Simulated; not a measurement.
# F8Sr4, r2SCAN: a self-consistent calculation at fixed positions

Program: an electronic-structure code (development build), plane waves with its own PAW datasets. The cell is a known structure type with other elements put in, then strained and with its atoms displaced. It was generated, and needn't be a real material.

## Input

Lengths are in Å, energies in eV and positions fractional. Keys for the starting density, mixing and convergence are left out.

```yaml
crystal:
  lattice:
    - [7.806556, -0.159101, -0.02915]
    - [-0.197493, 9.41211, 0.084237]
    - [-0.013624, 0.031718, 3.516827]
  atoms:
    - { symbol: F, position: [0.099695, 0.122169, 0.143139] }
    - { symbol: F, position: [0.874983, 0.894614, 0.831253] }
    - { symbol: F, position: [0.602202, 0.344769, 0.740363] }
    - { symbol: F, position: [0.379326, 0.621228, 0.203237] }
    - { symbol: F, position: [0.836292, 0.633646, 0.223227] }
    - { symbol: F, position: [0.143655, 0.370824, 0.734489] }
    - { symbol: F, position: [0.352188, 0.923533, 0.728139] }
    - { symbol: F, position: [0.655689, 0.131679, 0.170895] }
    - { symbol: Sr, position: [0.133843, 0.813593, 0.242091] }
    - { symbol: Sr, position: [0.862305, 0.180527, 0.717413] }
    - { symbol: Sr, position: [0.602202, 0.692236, 0.736753] }
    - { symbol: Sr, position: [0.367242, 0.316967, 0.237809] }
kpoints:
  mp_grid: { grid: [3, 2, 5], shift: [0.0, 0.5, 0.0] }
magnetization:
  spin_polarized: false
scf:
  occupations: { method: fermi_dirac }
  lower_state_search: "off"
hamiltonian:
  pseudopotentials: { kind: paw }
  xc: r2scan
basis:
  ecutwfc: 500
```

## Result

- Free energy: -20720.0144 eV per cell, -1726.6679 eV per atom (its zero depends on the PAW datasets)
- Energy extrapolated to zero smearing: -20720.0144 eV per cell
- Valence electrons: 96
- k-points at the start of the run: 15
- Spin: not polarised

Electrons near each atom are the smooth valence density's integral over a sphere (radii in Å: F 0.96, Sr 1.40). The spheres may overlap, only waves up to 11 Å⁻¹ are summed, and the values aren't ionic charges.

| Atom | Electrons |
|---|---|
| F 1 | 6.71 |
| F 2 | 6.69 |
| F 3 | 6.71 |
| F 4 | 6.71 |
| F 5 | 6.69 |
| F 6 | 6.70 |
| F 7 | 6.67 |
| F 8 | 6.72 |
| Sr 9 | 7.89 |
| Sr 10 | 8.00 |
| Sr 11 | 7.92 |
| Sr 12 | 7.94 |

Long-wave Fourier components of the smooth valence density, as the integral over the cell of the density times exp(-iG·r), in electrons:

| h k l | d, Å | Re | Im |
|---|---|---|---|
| 0 1 0 | 9.405 | 3.54 | -3.15 |
| 1 0 0 | 7.801 | -1.45 | -0.04 |
| 1 -1 0 | 6.130 | 10.9 | 1.88 |
| 1 1 0 | 5.886 | 11.5 | 1.60 |
| 0 2 0 | 4.702 | -16.6 | -1.55 |
| 1 -2 0 | 4.103 | -15.2 | -4.09 |
| 1 2 0 | 3.956 | 17.9 | -3.66 |
| 2 0 0 | 3.901 | -4.99 | 0.44 |
| 2 -1 0 | 3.657 | 10.9 | 1.72 |
| 2 1 0 | 3.552 | -13.1 | 0.61 |
| 0 0 1 | 3.516 | 9.66 | 1.40 |
| 0 1 1 | 3.313 | 8.73 | 3.26 |
| 0 1 -1 | 3.275 | 0.16 | -3.53 |
| 1 0 -1 | 3.214 | 12.1 | 2.68 |

This state isn't known to be the ground state.
